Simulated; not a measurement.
# Ru4Se8, PBE: a self-consistent calculation at fixed positions

Program: an electronic-structure code (development build), plane waves with its own PAW datasets. The cell matches entry 9012406 of the Crystallography Open Database, at 1.041 times its volume per atom.

## Input

Lengths are in Å, energies in eV and positions fractional. Keys for the starting density, mixing and convergence are left out.

```yaml
crystal:
  lattice:
    - [6.01574207, 0.0, 0.0]
    - [0.0, 6.01574207, 0.0]
    - [0.0, 0.0, 6.01574207]
  atoms:
    - { symbol: Ru, position: [0.0, 0.0, 0.0], spin: 2.0 }
    - { symbol: Ru, position: [0.5, 0.0, 0.5], spin: 2.0 }
    - { symbol: Ru, position: [0.5, 0.5, 0.0], spin: 2.0 }
    - { symbol: Ru, position: [0.0, 0.5, 0.5], spin: 2.0 }
    - { symbol: Se, position: [0.381, 0.381, 0.381] }
    - { symbol: Se, position: [0.119, 0.619, 0.881] }
    - { symbol: Se, position: [0.881, 0.119, 0.619] }
    - { symbol: Se, position: [0.619, 0.881, 0.119] }
    - { symbol: Se, position: [0.619, 0.619, 0.619] }
    - { symbol: Se, position: [0.881, 0.381, 0.119] }
    - { symbol: Se, position: [0.119, 0.881, 0.381] }
    - { symbol: Se, position: [0.381, 0.119, 0.881] }
kpoints:
  mp_grid: { grid: [3, 3, 3], shift: [0.0, 0.0, 0.0] }
magnetization:
  spin_polarized: true
scf:
  occupations: { method: fermi_dirac }
hamiltonian:
  pseudopotentials: { kind: paw }
  xc: pbe
total_charge: -1
basis:
  ecutwfc: 420
```

## Result

- Free energy: -67257.4973 eV per cell, -5604.7914 eV per atom (its zero depends on the PAW datasets)
- Energy extrapolated to zero smearing: -67257.4118 eV per cell
- Valence electrons: 193
- k-points at the start of the run: 4
- Spin: collinear, with every site's spin moment under 0.01 μB

Electrons near each atom are the smooth valence density's integral over a sphere (radii in Å: Ru 1.40, Se 1.40). The spheres may overlap, only waves up to 11 Å⁻¹ are summed, and the values aren't ionic charges.

| Atom | Electrons |
|---|---|
| Ru 1 | 15.40 |
| Ru 2 | 15.40 |
| Ru 3 | 15.40 |
| Ru 4 | 15.40 |
| Se 5 | 15.26 |
| Se 6 | 15.26 |
| Se 7 | 15.26 |
| Se 8 | 15.26 |
| Se 9 | 15.26 |
| Se 10 | 15.26 |
| Se 11 | 15.26 |
| Se 12 | 15.26 |

Long-wave Fourier components of the smooth valence density, as its integral over the cell times exp(-iG·r), in electrons:

| h k l | d, Å | Re | Im |
|---|---|---|---|
| 1 1 1 | 3.473 | 6.47 | 0.00 |
| 1 1 -1 | 3.473 | 6.47 | 0.00 |
| 1 -1 1 | 3.473 | 6.47 | 0.00 |
| 1 -1 -1 | 3.473 | 6.47 | 0.00 |
| 0 0 2 | 3.008 | 45.4 | 0.00 |
| 0 2 0 | 3.008 | 45.4 | 0.00 |
| 2 0 0 | 3.008 | 45.4 | 0.00 |
| 0 2 1 | 2.690 | 54.5 | 0.00 |
| 0 2 -1 | 2.690 | -54.5 | 0.00 |
| 1 0 2 | 2.690 | 54.5 | 0.00 |
| 1 0 -2 | 2.690 | -54.5 | 0.00 |
| 2 1 0 | 2.690 | 54.5 | 0.00 |
| 2 -1 0 | 2.690 | -54.5 | 0.00 |
| 1 2 1 | 2.456 | -37.3 | 0.00 |

This state isn't known to be the ground state.
